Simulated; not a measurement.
# O5Li5Bi, r2SCAN: a self-consistent calculation at fixed positions

Program: an electronic-structure code (development build), plane waves with its own PAW datasets. The cell is a known structure type with other elements put in, at an estimated volume, with no exact symmetry. It was generated, and needn't be a real material.

## Input

Lengths are in Å, energies in eV and positions fractional. Keys for the starting density, mixing and convergence are left out.

```yaml
crystal:
  lattice:
    - [0.00334298, 4.28101566, 0.01808121]
    - [5.16222284, -2.13649282, -0.03221309]
    - [2.0805585, -0.02281575, -5.7159421]
  atoms:
    - { symbol: O, position: [0.513777, 0.963781, 0.900592] }
    - { symbol: O, position: [0.85766, 0.697575, 0.272009] }
    - { symbol: Li, position: [0.339168, 0.605517, 0.376318] }
    - { symbol: Bi, position: [0.964983, 0.008776, 0.018737] }
    - { symbol: Li, position: [0.711099, 0.442306, 0.666844] }
    - { symbol: O, position: [0.113784, 0.263387, 0.670494] }
    - { symbol: Li, position: [0.972376, 0.932917, 0.447651] }
    - { symbol: Li, position: [0.59072, 0.30048, 0.166941] }
    - { symbol: O, position: [0.903781, 0.677682, 0.805243] }
    - { symbol: O, position: [0.12798, 0.303421, 0.176613] }
    - { symbol: Li, position: [0.346728, 0.566465, 0.869228] }
kpoints:
  mp_grid: { grid: [5, 4, 3], shift: [0.5, 0.0, 0.0] }
magnetization:
  spin_polarized: false
scf:
  occupations: { method: fermi_dirac }
  lower_state_search: "off"
hamiltonian:
  pseudopotentials: { kind: paw }
  xc: r2scan
basis:
  ecutwfc: 500
```

## Result

- Free energy: -16280.4970 eV per cell, -1480.0452 eV per atom (its zero depends on the PAW datasets)
- Energy extrapolated to zero smearing: -16280.4957 eV per cell
- Valence electrons: 60
- k-points at the start of the run: 31
- Spin: not polarised

Electrons near each atom are the smooth valence density's integral over a sphere (radii in Å: O 0.95, Li 1.40, Bi 1.40). The spheres may overlap, only waves up to 11 Å⁻¹ are summed, and the values aren't ionic charges.

| Atom | Electrons |
|---|---|
| O 1 | 5.63 |
| O 2 | 5.85 |
| Li 3 | 2.82 |
| Bi 4 | 13.52 |
| Li 5 | 3.56 |
| O 6 | 5.63 |
| Li 7 | 3.42 |
| Li 8 | 2.85 |
| O 9 | 5.62 |
| O 10 | 5.70 |
| Li 11 | 3.28 |

Long-wave Fourier components of the smooth valence density, as the integral over the cell of the density times exp(-iG·r), in electrons:

| h k l | d, Å | Re | Im |
|---|---|---|---|
| 0 0 1 | 5.706 | 15.2 | 1.20 |
| 0 1 0 | 4.845 | 5.08 | 0.42 |
| 0 1 1 | 4.552 | 11.6 | 0.24 |
| 1 0 0 | 3.922 | 17.2 | 2.49 |
| 1 -1 0 | 3.909 | 15.0 | 2.98 |
| 1 -1 -1 | 3.473 | 2.26 | 8.24 |
| 1 0 1 | 3.453 | 2.82 | -0.72 |
| 0 1 -1 | 3.188 | 10.3 | -0.49 |
| 1 0 -1 | 3.049 | 2.03 | 4.22 |
| 1 -1 1 | 3.024 | 2.08 | -2.05 |
| 0 1 2 | 2.944 | -0.97 | 1.37 |
| 0 0 2 | 2.853 | -4.69 | 0.64 |
| 1 -2 -1 | 2.640 | 6.86 | 7.61 |
| 1 1 1 | 2.639 | 4.15 | -0.67 |

This state isn't known to be the ground state.
